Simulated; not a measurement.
# Li6Nd2Pb4, PBE: a self-consistent calculation at fixed positions

Program: an electronic-structure code (development build), plane waves with its own PAW datasets. The cell is a known structure type with other elements put in, at an estimated volume. It was generated, and needn't be a real material.

## Input

Lengths are in Å, energies in eV and positions fractional. Keys for the starting density, mixing and convergence are left out.

```yaml
crystal:
  lattice:
    - [2.30924283, 3.99973118, 0.0]
    - [-2.30924283, 3.99973118, 7.41070053]
    - [4.61848566, 0.0, 7.41070053]
  atoms:
    - { symbol: Li, position: [0.177, 0.4897, 0.1563] }
    - { symbol: Li, position: [0.677, 0.9897, 0.6563] }
    - { symbol: Li, position: [0.323, 0.0103, 0.3437] }
    - { symbol: Li, position: [0.823, 0.5103, 0.8437] }
    - { symbol: Li, position: [0.25, 0.75, 0.75] }
    - { symbol: Li, position: [0.75, 0.25, 0.25] }
    - { symbol: Nd, position: [0.0, 0.0, 0.0], spin: 3.0 }
    - { symbol: Nd, position: [0.5, 0.5, 0.5], spin: -3.0 }
    - { symbol: Pb, position: [0.372125, 0.294575, 0.961175] }
    - { symbol: Pb, position: [0.872125, 0.794575, 0.461175] }
    - { symbol: Pb, position: [0.127875, 0.205425, 0.538825] }
    - { symbol: Pb, position: [0.627875, 0.705425, 0.038825] }
kpoints:
  mp_grid: { grid: [4, 3, 3], shift: [0.5, 0.5, 0.5] }
magnetization:
  spin_polarized: true
scf:
  occupations: { method: fermi_dirac }
hamiltonian:
  pseudopotentials: { kind: paw }
  xc: pbe
basis:
  ecutwfc: 420
```

## Result

- Free energy: -63520.1686 eV per cell, -5293.3474 eV per atom (its zero depends on the PAW datasets)
- Energy extrapolated to zero smearing: -63519.9403 eV per cell
- Valence electrons: 102
- k-points at the start of the run: 18
- Spin: collinear
- Total spin moment of the cell: about 0.0 μB

Electrons near each atom are the smooth valence density's integral over a sphere (radii in Å: Li 1.40, Nd 1.40, Pb 1.40). The spheres may overlap, only waves up to 11 Å⁻¹ are summed, and the values aren't ionic charges. The spin moments are the program's own, from other spheres that don't overlap.

| Atom | Electrons | Spin moment, μB |
|---|---|---|
| Li 1 | 2.79 | 0.00 |
| Li 2 | 2.79 | 0.00 |
| Li 3 | 2.79 | 0.00 |
| Li 4 | 2.79 | 0.00 |
| Li 5 | 2.58 | 0.00 |
| Li 6 | 2.58 | 0.00 |
| Nd 7 | 11.53 | 3.40 |
| Nd 8 | 11.53 | -3.40 |
| Pb 9 | 12.17 | 0.01 |
| Pb 10 | 12.17 | -0.01 |
| Pb 11 | 12.17 | -0.01 |
| Pb 12 | 12.17 | 0.01 |

Long-wave Fourier components of the smooth valence density, as its integral over the cell times exp(-iG·r), in electrons:

| h k l | d, Å | Re | Im |
|---|---|---|---|
| 0 1 1 | 7.411 | 10.4 | 0.00 |
| 1 0 1 | 4.000 | -1.74 | 0.00 |
| 1 1 0 | 4.000 | -1.74 | 0.00 |
| 0 1 -1 | 4.000 | -1.76 | 0.00 |
| 0 2 2 | 3.705 | -18.0 | 0.00 |
| 1 2 1 | 3.520 | 39.3 | 0.00 |
| 1 -1 0 | 3.520 | 39.3 | 0.00 |
| 1 1 2 | 3.520 | -9.92 | 0.00 |
| 1 0 -1 | 3.520 | -9.91 | 0.00 |
| 0 2 0 | 3.520 | -9.86 | 0.00 |
| 0 0 2 | 3.520 | 39.3 | 0.00 |
| 1 3 2 | 2.718 | 33.4 | 0.00 |
| 1 2 3 | 2.718 | 25.0 | 0.00 |
| 1 -2 -1 | 2.718 | 33.4 | 0.00 |

This state isn't known to be the ground state. An open f shell has many self-consistent states, and a run often ends in a higher one.
